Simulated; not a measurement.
# Fe2O4, r2SCAN: a self-consistent calculation at fixed positions

Program: an electronic-structure code (development build), plane waves with its own PAW datasets. The cell is a known structure type with other elements put in, at an estimated volume. It was generated, and needn't be a real material.

## Input

Lengths are in Å, energies in eV and positions fractional. Keys for the starting density, mixing and convergence are left out.

```yaml
crystal:
  lattice:
    - [4.58217901, 0.0, 0.0]
    - [0.0, 4.58217901, 0.0]
    - [0.0, 0.0, 3.01210305]
  atoms:
    - { symbol: Fe, position: [0.0, 0.0, 0.0], spin: 4.0 }
    - { symbol: Fe, position: [0.5, 0.5, 0.5], spin: 4.0 }
    - { symbol: O, position: [0.304, 0.304, 0.0] }
    - { symbol: O, position: [0.696, 0.696, 0.0] }
    - { symbol: O, position: [0.804, 0.196, 0.5] }
    - { symbol: O, position: [0.196, 0.804, 0.5] }
kpoints:
  mp_grid: { grid: [4, 4, 6], shift: [0.0, 0.0, 0.5] }
magnetization:
  spin_polarized: true
scf:
  occupations: { method: fermi_dirac, width: 0.0246 }
hamiltonian:
  pseudopotentials: { kind: paw }
  xc: r2scan
basis:
  ecutwfc: 500
```

## Result

- Free energy: -11243.4002 eV per cell, -1873.9000 eV per atom (its zero depends on the PAW datasets)
- Energy extrapolated to zero smearing: -11243.3986 eV per cell
- Valence electrons: 56
- k-points at the start of the run: 18
- Spin: collinear
- Total spin moment of the cell: about 8.0 μB

Electrons near each atom are the smooth valence density's integral over a sphere (radii in Å: Fe 1.40, O 0.95). The spheres may overlap, only waves up to 11 Å⁻¹ are summed, and the values aren't ionic charges. The spin moments are the program's own, from other spheres that don't overlap.

| Atom | Electrons | Spin moment, μB |
|---|---|---|
| Fe 1 | 16.04 | 3.37 |
| Fe 2 | 16.04 | 3.37 |
| O 3 | 5.64 | 0.17 |
| O 4 | 5.64 | 0.17 |
| O 5 | 5.64 | 0.17 |
| O 6 | 5.64 | 0.17 |

Long-wave Fourier components of the smooth valence density, as its integral over the cell times exp(-iG·r), in electrons:

| h k l | d, Å | Re | Im |
|---|---|---|---|
| 1 1 0 | 3.240 | 25.0 | 0.00 |
| 1 -1 0 | 3.240 | 25.0 | 0.00 |
| 0 1 1 | 2.517 | 14.8 | 0.00 |
| 0 1 -1 | 2.517 | 14.8 | 0.00 |
| 1 0 1 | 2.517 | 14.8 | 0.00 |
| 1 0 -1 | 2.517 | 14.8 | 0.00 |
| 0 2 0 | 2.291 | 7.73 | 0.00 |
| 2 0 0 | 2.291 | 7.73 | 0.00 |
| 1 1 1 | 2.206 | -12.1 | 0.00 |
| 1 1 -1 | 2.206 | -12.1 | 0.00 |
| 1 -1 1 | 2.206 | 12.1 | 0.00 |
| 1 -1 -1 | 2.206 | 12.1 | 0.00 |
| 1 2 0 | 2.049 | 7.36 | 0.00 |
| 1 -2 0 | 2.049 | -7.36 | 0.00 |

This state isn't known to be the ground state.
